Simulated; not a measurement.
# CsClO4, a composed functional: a self-consistent calculation at fixed positions

Program: an electronic-structure code (development build), plane waves with its own PAW datasets. The cell is a known structure type with other elements put in, then strained and with its atoms displaced. It was generated, and needn't be a real material.

## Input

Lengths are in Å, energies in eV and positions fractional. Keys for the starting density, mixing and convergence are left out.

```yaml
crystal:
  lattice:
    - [-0.028092, 4.137235, 4.155648]
    - [4.13422, 0.003616, 4.123941]
    - [4.159656, 4.130965, -0.021821]
  atoms:
    - { symbol: Cs, position: [0.520447, 0.503189, 0.498165] }
    - { symbol: Cl, position: [0.026627, 0.957689, 0.029852] }
    - { symbol: O, position: [0.129425, 0.133215, 0.129265] }
    - { symbol: O, position: [0.623583, 0.108071, 0.14868] }
    - { symbol: O, position: [0.133168, 0.124648, 0.601421] }
    - { symbol: O, position: [0.112736, 0.617252, 0.115802] }
kpoints:
  mp_grid: { grid: [4, 4, 4], shift: [0.5, 0.5, 0.5] }
magnetization:
  spin_polarized: false
scf:
  occupations: { method: fermi_dirac }
  lower_state_search: "off"
hamiltonian:
  pseudopotentials: { kind: paw }
  xc: { exchange: r2scan, correlation: pbesol }
basis:
  ecutwfc: 500
```

## Result

- Free energy: -9048.3169 eV per cell, -1508.0528 eV per atom (its zero depends on the PAW datasets)
- Energy extrapolated to zero smearing: -9048.2991 eV per cell
- Valence electrons: 40
- k-points at the start of the run: 32
- Spin: not polarised

Electrons near each atom are the smooth valence density's integral over a sphere (radii in Å: Cs 1.40, Cl 1.28, O 0.95). The spheres may overlap, only waves up to 11 Å⁻¹ are summed, and the values aren't ionic charges.

| Atom | Electrons |
|---|---|
| Cs 1 | 6.69 |
| Cl 2 | 6.59 |
| O 3 | 5.39 |
| O 4 | 5.33 |
| O 5 | 5.28 |
| O 6 | 5.55 |

Long-wave Fourier components of the smooth valence density, as its integral over the cell times exp(-iG·r), in electrons:

| h k l | d, Å | Re | Im |
|---|---|---|---|
| 1 0 0 | 4.815 | 6.71 | -7.63 |
| 0 0 1 | 4.805 | 5.67 | -9.48 |
| 1 1 1 | 4.772 | 5.51 | 9.19 |
| 0 1 0 | 4.766 | 6.79 | -6.21 |
| 0 1 1 | 4.161 | 7.42 | 0.20 |
| 1 1 0 | 4.150 | 7.38 | -0.36 |
| 1 0 1 | 4.132 | 9.64 | -1.93 |
| 1 0 -1 | 2.958 | 5.76 | -0.10 |
| 1 -1 0 | 2.933 | 5.31 | -1.38 |
| 2 1 1 | 2.932 | 5.29 | 0.47 |
| 1 1 2 | 2.931 | 5.41 | -1.42 |
| 0 1 -1 | 2.925 | 5.16 | 2.84 |
| 1 2 1 | 2.920 | 5.44 | 0.47 |
| 1 -1 -1 | 2.517 | -5.62 | -5.20 |

This state isn't known to be the ground state.
